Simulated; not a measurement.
# LaCo2Si2, PBE0: a self-consistent calculation at fixed positions

Program: an electronic-structure code (development build), plane waves with its own PAW datasets. The cell is a known structure type with other elements put in, then strained and with its atoms displaced. It was generated, and needn't be a real material.

## Input

Lengths are in Å, energies in eV and positions fractional. Keys for the starting density, mixing and convergence are left out.

```yaml
crystal:
  lattice:
    - [0.079682, 4.176473, 0.173741]
    - [3.863356, 0.079682, 0.020812]
    - [1.942121, 1.882657, -5.608988]
  atoms:
    - { symbol: La, position: [0.007868, 0.990933, 0.002305] }
    - { symbol: Co, position: [0.748583, 0.250301, 0.500189] }
    - { symbol: Co, position: [0.250602, 0.742683, 0.501211] }
    - { symbol: Si, position: [0.369601, 0.378547, 0.244337] }
    - { symbol: Si, position: [0.637487, 0.616148, 0.753468] }
kpoints:
  mp_grid: { grid: [3, 4, 2], shift: [0, 0, 0] }
magnetization:
  spin_polarized: false
scf:
  occupations: { method: fermi_dirac, width: 0.0441 }
hamiltonian:
  pseudopotentials: { kind: paw }
  xc: pbe0
basis:
  ecutwfc: 420
```

## Result

The hybrid ran on the mesh above. Its free energy and density were then corrected to a 5×5×3 mesh, by adding the change that a PBE run showed between the two meshes.

- Free energy: -17775.5362 eV per cell, -3555.1072 eV per atom (its zero depends on the PAW datasets)
- Valence electrons: 53
- k-points at the start of the run: 14
- Spin: not polarised

Electrons near each atom are the smooth valence density's integral over a sphere (radii in Å: La 1.40, Co 1.39, Si 1.40). The spheres may overlap, only waves up to 11 Å⁻¹ are summed, and the values aren't ionic charges.

| Atom | Electrons |
|---|---|
| La 1 | 8.16 |
| Co 2 | 16.61 |
| Co 3 | 16.61 |
| Si 4 | 3.37 |
| Si 5 | 3.36 |

Long-wave Fourier components of the smooth valence density, as its integral over the cell times exp(-iG·r), in electrons:

| h k l | d, Å | Re | Im |
|---|---|---|---|
| 0 0 1 | 5.691 | -23.0 | 0.02 |
| 1 0 0 | 4.020 | 3.16 | -0.24 |
| 1 0 1 | 3.807 | 3.11 | -0.32 |
| 0 1 0 | 3.665 | 2.19 | 0.25 |
| 0 1 1 | 3.647 | 3.57 | 0.19 |
| 1 0 -1 | 2.929 | 5.37 | -0.18 |
| 1 1 1 | 2.888 | -19.3 | -0.52 |
| 0 0 2 | 2.845 | 26.2 | -0.35 |
| 1 -1 0 | 2.777 | -19.3 | 0.06 |
| 0 1 -1 | 2.717 | 4.84 | 0.26 |
| 0 1 2 | 2.695 | 3.73 | 0.12 |
| 1 0 2 | 2.693 | 3.77 | -0.26 |
| 1 1 0 | 2.645 | 26.6 | 0.61 |
| 1 -1 -1 | 2.547 | 25.7 | -0.59 |

This state isn't known to be the ground state.
